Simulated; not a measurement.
# Na2FO7Pt6, r2SCAN: a self-consistent calculation at fixed positions

Program: an electronic-structure code (development build), plane waves with its own PAW datasets. The cell is a crystal's, with a point defect. It was generated, and needn't be a real material.

## Input

Lengths are in Å, energies in eV and positions fractional. Keys for the starting density, mixing and convergence are left out.

```yaml
crystal:
  lattice:
    - [5.665808, -0.081845, 0.0908]
    - [-0.081845, 5.718882, 0.034709]
    - [0.0908, 0.034709, 5.663668]
  atoms:
    - { symbol: Na, position: [0.000508, 0.988127, 0.010974] }
    - { symbol: Na, position: [0.491984, 0.501627, 0.498069] }
    - { symbol: F, position: [0.259515, 0.252002, 0.251767] }
    - { symbol: O, position: [0.229759, 0.747456, 0.752824] }
    - { symbol: O, position: [0.757655, 0.741745, 0.251713] }
    - { symbol: O, position: [0.763589, 0.262463, 0.745173] }
    - { symbol: O, position: [0.759946, 0.735033, 0.752406] }
    - { symbol: O, position: [0.743682, 0.241273, 0.246755] }
    - { symbol: O, position: [0.265727, 0.235964, 0.741703] }
    - { symbol: O, position: [0.244835, 0.74123, 0.246744] }
    - { symbol: Pt, position: [0.249761, 0.984232, 0.500926] }
    - { symbol: Pt, position: [0.498534, 0.732432, 0.006135] }
    - { symbol: Pt, position: [0.753099, 0.000875, 0.499504] }
    - { symbol: Pt, position: [0.481698, 0.264457, 0.005484] }
    - { symbol: Pt, position: [0.006536, 0.497185, 0.7442] }
    - { symbol: Pt, position: [0.987741, 0.505822, 0.253396] }
kpoints:
  mp_grid: { grid: [3, 3, 3], shift: [0.0, 0.0, 0.0] }
magnetization:
  spin_polarized: false
scf:
  occupations: { method: gaussian, width: 0.0409 }
  lower_state_search: "off"
hamiltonian:
  pseudopotentials: { kind: paw }
  xc: r2scan
basis:
  ecutwfc: 500
```

## Result

- Free energy: -82979.1926 eV per cell, -5186.1995 eV per atom (its zero depends on the PAW datasets)
- Energy extrapolated to zero smearing: -82979.1919 eV per cell
- Valence electrons: 175
- k-points at the start of the run: 14
- Spin: not polarised

Electrons near each atom are the smooth valence density's integral over a sphere (radii in Å: Na 1.40, F 0.96, O 0.95, Pt 1.40). The spheres may overlap, only waves up to 11 Å⁻¹ are summed, and the values aren't ionic charges.

| Atom | Electrons |
|---|---|
| Na 1 | 8.48 |
| Na 2 | 8.49 |
| F 3 | 6.89 |
| O 4 | 5.82 |
| O 5 | 5.79 |
| O 6 | 5.77 |
| O 7 | 5.76 |
| O 8 | 5.77 |
| O 9 | 5.77 |
| O 10 | 5.84 |
| Pt 11 | 17.35 |
| Pt 12 | 17.28 |
| Pt 13 | 17.24 |
| Pt 14 | 17.47 |
| Pt 15 | 17.62 |
| Pt 16 | 17.43 |

Long-wave Fourier components of the smooth valence density, as its integral over the cell times exp(-iG·r), in electrons:

| h k l | d, Å | Re | Im |
|---|---|---|---|
| 0 1 0 | 5.717 | -4.08 | 1.49 |
| 1 0 0 | 5.662 | 1.17 | -2.58 |
| 0 0 1 | 5.661 | -1.10 | -2.59 |
| 1 -1 0 | 4.082 | -8.23 | -3.42 |
| 1 0 1 | 4.070 | -12.2 | 0.41 |
| 0 1 1 | 4.049 | -13.9 | -0.65 |
| 0 1 -1 | 3.997 | -13.6 | 0.26 |
| 1 1 0 | 3.966 | -9.79 | 1.88 |
| 1 0 -1 | 3.940 | -13.3 | -2.77 |
| 1 -1 1 | 3.334 | 4.46 | -2.43 |
| 1 1 1 | 3.297 | 1.53 | 0.56 |
| 1 -1 -1 | 3.289 | 5.12 | 0.88 |
| 1 1 -1 | 3.201 | -0.05 | 0.14 |
| 0 2 0 | 2.858 | -0.48 | -0.25 |

This state isn't known to be the ground state.
